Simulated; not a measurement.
# V4Zr2, PBE: a self-consistent calculation at fixed positions

Program: an electronic-structure code (development build), plane waves with its own PAW datasets. The cell is strained, with displaced atoms. It was generated, and needn't be a real material.

## Input

Lengths are in Å, energies in eV and positions fractional. Keys for the starting density, mixing and convergence are left out.

```yaml
crystal:
  lattice:
    - [-0.033566, 3.806237, 3.796141]
    - [3.785227, -0.021912, 3.784487]
    - [3.773287, 3.782644, -0.009973]
  atoms:
    - { symbol: V, position: [0.583835, 0.640167, 0.661526] }
    - { symbol: V, position: [0.107639, 0.648808, 0.586185] }
    - { symbol: V, position: [0.589256, 0.650407, 0.133948] }
    - { symbol: V, position: [0.61935, 0.131937, 0.638918] }
    - { symbol: Zr, position: [0.025132, 0.988833, 0.017009] }
    - { symbol: Zr, position: [0.246955, 0.271109, 0.240817] }
kpoints:
  mp_grid: { grid: [4, 4, 4], shift: [0.5, 0.0, 0.5] }
magnetization:
  spin_polarized: false
scf:
  occupations: { method: fermi_dirac }
  lower_state_search: "off"
hamiltonian:
  pseudopotentials: { kind: paw }
  xc: pbe
basis:
  ecutwfc: 420
```

## Result

- Free energy: -20016.5607 eV per cell, -3336.0934 eV per atom (its zero depends on the PAW datasets)
- Energy extrapolated to zero smearing: -20016.3474 eV per cell
- Valence electrons: 76
- k-points at the start of the run: 32
- Spin: not polarised

Electrons near each atom are the smooth valence density's integral over a sphere (radii in Å: V 1.40, Zr 1.40). The spheres may overlap, only waves up to 11 Å⁻¹ are summed, and the values aren't ionic charges.

| Atom | Electrons |
|---|---|
| V 1 | 12.22 |
| V 2 | 12.24 |
| V 3 | 12.26 |
| V 4 | 12.18 |
| Zr 5 | 10.01 |
| Zr 6 | 9.97 |

Long-wave Fourier components of the smooth valence density, as its integral over the cell times exp(-iG·r), in electrons:

| h k l | d, Å | Re | Im |
|---|---|---|---|
| 1 0 0 | 4.413 | -8.87 | 1.55 |
| 0 1 0 | 4.395 | -4.57 | 9.44 |
| 0 0 1 | 4.377 | -5.30 | 5.11 |
| 1 1 1 | 4.361 | -4.46 | -9.13 |
| 1 0 1 | 3.805 | -5.52 | -3.29 |
| 0 1 1 | 3.796 | 1.20 | 0.53 |
| 1 1 0 | 3.795 | 2.74 | 0.33 |
| 1 -1 0 | 2.704 | 9.37 | 2.61 |
| 1 0 -1 | 2.692 | 9.68 | 2.99 |
| 2 1 1 | 2.688 | 10.2 | -4.39 |
| 0 1 -1 | 2.687 | 9.46 | -1.53 |
| 1 2 1 | 2.676 | 10.2 | -0.05 |
| 1 1 2 | 2.671 | 9.40 | 2.99 |
| 2 0 1 | 2.303 | 10.8 | 12.9 |

This state isn't known to be the ground state.
